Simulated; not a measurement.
# AmSb, r2SCAN with spin-orbit coupling: a self-consistent calculation at fixed positions

Program: an electronic-structure code (development build), plane waves with its own PAW datasets. The cell matches entry 1008975 of the Crystallography Open Database, at 1.044 times its volume per atom.

## Input

Lengths are in Å, energies in eV and positions fractional. Keys for the starting density, mixing and convergence are left out.

```yaml
crystal:
  lattice:
    - [0.0, 3.164833, 3.164833]
    - [3.164833, 0.0, 3.164833]
    - [3.164833, 3.164833, 0.0]
  atoms:
    - { symbol: Am, position: [0.0, 0.0, 0.0] }
    - { symbol: Sb, position: [0.5, 0.5, 0.5] }
kpoints:
  mp_grid: { grid: [5, 5, 5], shift: [0.0, 0.0, 0.0] }
magnetization:
  noncollinear: true
  spin_orbit: true
scf:
  occupations: { method: fermi_dirac, width: 0.0205 }
hamiltonian:
  pseudopotentials: { kind: paw_fr }
  xc: r2scan
basis:
  ecutwfc: 500
```

## Result

- Free energy: -22081.5509 eV per cell, -11040.7755 eV per atom (its zero depends on the PAW datasets)
- Energy extrapolated to zero smearing: -22081.5496 eV per cell
- Valence electrons: 32
- k-points at the start of the run: 10
- Spin: spinor wavefunctions, with every site's spin moment under 0.01 μB

Electrons near each atom are the smooth valence density's integral over a sphere (radii in Å: Am 1.40, Sb 1.40). The spheres may overlap, only waves up to 11 Å⁻¹ are summed, and the values aren't ionic charges.

| Atom | Electrons |
|---|---|
| Am 1 | 14.19 |
| Sb 2 | 13.29 |

Long-wave Fourier components of the smooth valence density, as the integral over the cell of the density times exp(-iG·r), in electrons:

| h k l | d, Å | Re | Im |
|---|---|---|---|
| 0 0 1 | 3.654 | -0.05 | 0.00 |
| 0 1 0 | 3.654 | -0.05 | 0.00 |
| 1 0 0 | 3.654 | -0.05 | 0.00 |
| 1 1 1 | 3.654 | -0.05 | 0.00 |
| 0 1 1 | 3.165 | 18.3 | 0.00 |
| 1 0 1 | 3.165 | 18.3 | 0.00 |
| 1 1 0 | 3.165 | 18.3 | 0.00 |
| 1 2 1 | 2.238 | 12.3 | 0.00 |
| 2 1 1 | 2.238 | 12.3 | 0.00 |
| 0 1 -1 | 2.238 | 12.3 | 0.00 |
| 1 0 -1 | 2.238 | 12.3 | 0.00 |
| 1 1 2 | 2.238 | 12.3 | 0.00 |
| 1 -1 0 | 2.238 | 12.3 | 0.00 |
| 1 1 -1 | 1.909 | -1.22 | 0.00 |

A later search on this cell and these settings reached a lower state, so the state above isn't the ground state. An open f shell has many self-consistent states, and a run often ends in a higher one.
